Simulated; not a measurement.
# PtNa2I6, PBE0: a self-consistent calculation at fixed positions

Program: an electronic-structure code (development build), plane waves with its own PAW datasets. The cell is a known structure type with other elements put in, at an estimated volume. It was generated, and needn't be a real material.

## Input

Lengths are in Å, energies in eV and positions fractional. Keys for the starting density, mixing and convergence are left out.

```yaml
crystal:
  lattice:
    - [-4.339941, 4.339941, 4.462118]
    - [4.339941, -4.339941, 4.462118]
    - [4.339941, 4.339941, -4.462118]
  atoms:
    - { symbol: Pt, position: [0.0, 0.0, 0.0] }
    - { symbol: Na, position: [0.75, 0.25, 0.5] }
    - { symbol: Na, position: [0.25, 0.75, 0.5] }
    - { symbol: I, position: [0.79379, 0.79379, 0.58758] }
    - { symbol: I, position: [0.79379, 0.20621, 0.0] }
    - { symbol: I, position: [0.20621, 0.20621, 0.41242] }
    - { symbol: I, position: [0.20621, 0.79379, 0.0] }
    - { symbol: I, position: [0.65006, 0.65006, 0.0] }
    - { symbol: I, position: [0.34994, 0.34994, 0.0] }
kpoints:
  mp_grid: { grid: [2, 2, 2], shift: [0, 0, 0] }
magnetization:
  spin_polarized: false
scf:
  occupations: { method: cold, width: 0.1851 }
hamiltonian:
  pseudopotentials: { kind: paw }
  xc: pbe0
total_charge: -1
basis:
  ecutwfc: 420
```

## Result

The hybrid ran on the mesh above. Its free energy and density were then corrected to a 3×3×3 mesh, by adding the change that a PBE run showed between the two meshes.

- Free energy: -60594.2274 eV per cell, -6732.6919 eV per atom (its zero depends on the PAW datasets)
- Valence electrons: 139
- k-points at the start of the run: 4
- Spin: not polarised

Electrons near each atom are the smooth valence density's integral over a sphere (radii in Å: Pt 1.40, Na 1.40, I 1.40). The spheres may overlap, only waves up to 11 Å⁻¹ are summed, and the values aren't ionic charges.

| Atom | Electrons |
|---|---|
| Pt 1 | 17.26 |
| Na 2 | 8.05 |
| Na 3 | 8.05 |
| I 4 | 15.20 |
| I 5 | 15.20 |
| I 6 | 15.20 |
| I 7 | 15.20 |
| I 8 | 15.18 |
| I 9 | 15.18 |

Long-wave Fourier components of the smooth valence density, as its integral over the cell times exp(-iG·r), in electrons:

| h k l | d, Å | Re | Im |
|---|---|---|---|
| 0 1 0 | 6.222 | 14.5 | 0.00 |
| 0 1 -1 | 6.222 | 14.5 | 0.00 |
| 1 0 0 | 6.222 | 14.5 | 0.00 |
| 1 0 -1 | 6.222 | 14.5 | 0.00 |
| 0 0 1 | 6.138 | 34.0 | 0.00 |
| 1 -1 0 | 6.138 | 34.0 | 0.00 |
| 1 1 -1 | 4.462 | 43.4 | 0.00 |
| 1 -1 1 | 4.340 | 10.2 | 0.00 |
| 1 -1 -1 | 4.340 | 10.2 | 0.00 |
| 0 2 -1 | 3.609 | 22.5 | 0.00 |
| 1 1 0 | 3.609 | 22.5 | 0.00 |
| 1 1 -2 | 3.609 | 22.5 | 0.00 |
| 2 0 -1 | 3.609 | 22.5 | 0.00 |
| 0 1 1 | 3.560 | -11.8 | 0.00 |

This state isn't known to be the ground state.
